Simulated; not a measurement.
# La2Ni4, a composed functional: a self-consistent calculation at fixed positions

Program: an electronic-structure code (development build), plane waves with its own PAW datasets. The cell matches entry 1538242 of the Crystallography Open Database, at 0.990 times its volume per atom.

## Input

Lengths are in Å, energies in eV and positions fractional. Keys for the starting density, mixing and convergence are left out.

```yaml
crystal:
  lattice:
    - [0.0, 3.66367478, 3.66367478]
    - [3.66367478, 0.0, 3.66367478]
    - [3.66367478, 3.66367478, 0.0]
  atoms:
    - { symbol: La, position: [0.0, 0.0, 0.0] }
    - { symbol: La, position: [0.25, 0.25, 0.25] }
    - { symbol: Ni, position: [0.625, 0.625, 0.625], spin: 2.0 }
    - { symbol: Ni, position: [0.125, 0.625, 0.625], spin: 2.0 }
    - { symbol: Ni, position: [0.625, 0.625, 0.125], spin: 2.0 }
    - { symbol: Ni, position: [0.625, 0.125, 0.625], spin: 2.0 }
kpoints:
  mp_grid: { grid: [3, 3, 3], shift: [0, 0, 0] }
magnetization:
  spin_polarized: true
scf:
  occupations: { method: fermi_dirac }
hamiltonian:
  pseudopotentials: { kind: paw }
  xc: { exchange: pbesol, correlation: pbesol, exx: { coeff: 0.116 } }
basis:
  ecutwfc: 420
```

## Result

The hybrid ran on the mesh above. Its free energy and density were then corrected to a 4×4×4 mesh, by adding the change that a PBEsol run showed between the two meshes.

- Free energy: -35584.9754 eV per cell, -5930.8292 eV per atom (its zero depends on the PAW datasets)
- Valence electrons: 94
- k-points at the start of the run: 4
- Spin: collinear, with every site's spin moment under 0.01 μB

Electrons near each atom are the smooth valence density's integral over a sphere (radii in Å: La 1.40, Ni 1.38). The spheres may overlap, only waves up to 11 Å⁻¹ are summed, and the values aren't ionic charges.

| Atom | Electrons |
|---|---|
| La 1 | 8.44 |
| La 2 | 8.44 |
| Ni 3 | 17.73 |
| Ni 4 | 17.73 |
| Ni 5 | 17.73 |
| Ni 6 | 17.73 |

Long-wave Fourier components of the smooth valence density, as its integral over the cell times exp(-iG·r), in electrons:

| h k l | d, Å | Re | Im |
|---|---|---|---|
| 0 0 1 | 4.230 | -15.7 | 15.7 |
| 0 1 0 | 4.230 | -15.7 | 15.7 |
| 1 0 0 | 4.230 | -15.7 | 15.7 |
| 1 1 1 | 4.230 | -15.7 | -15.7 |
| 0 1 -1 | 2.591 | 5.90 | 0.00 |
| 1 0 -1 | 2.591 | 5.90 | 0.00 |
| 1 1 2 | 2.591 | 5.90 | 0.00 |
| 1 2 1 | 2.591 | 5.90 | 0.00 |
| 1 -1 0 | 2.591 | 5.90 | 0.00 |
| 2 1 1 | 2.591 | 5.90 | 0.00 |
| 0 1 2 | 2.209 | 18.0 | 18.0 |
| 0 2 1 | 2.209 | 18.0 | 18.0 |
| 1 0 2 | 2.209 | 18.0 | 18.0 |
| 1 1 -1 | 2.209 | 18.0 | -18.0 |

This state isn't known to be the ground state.
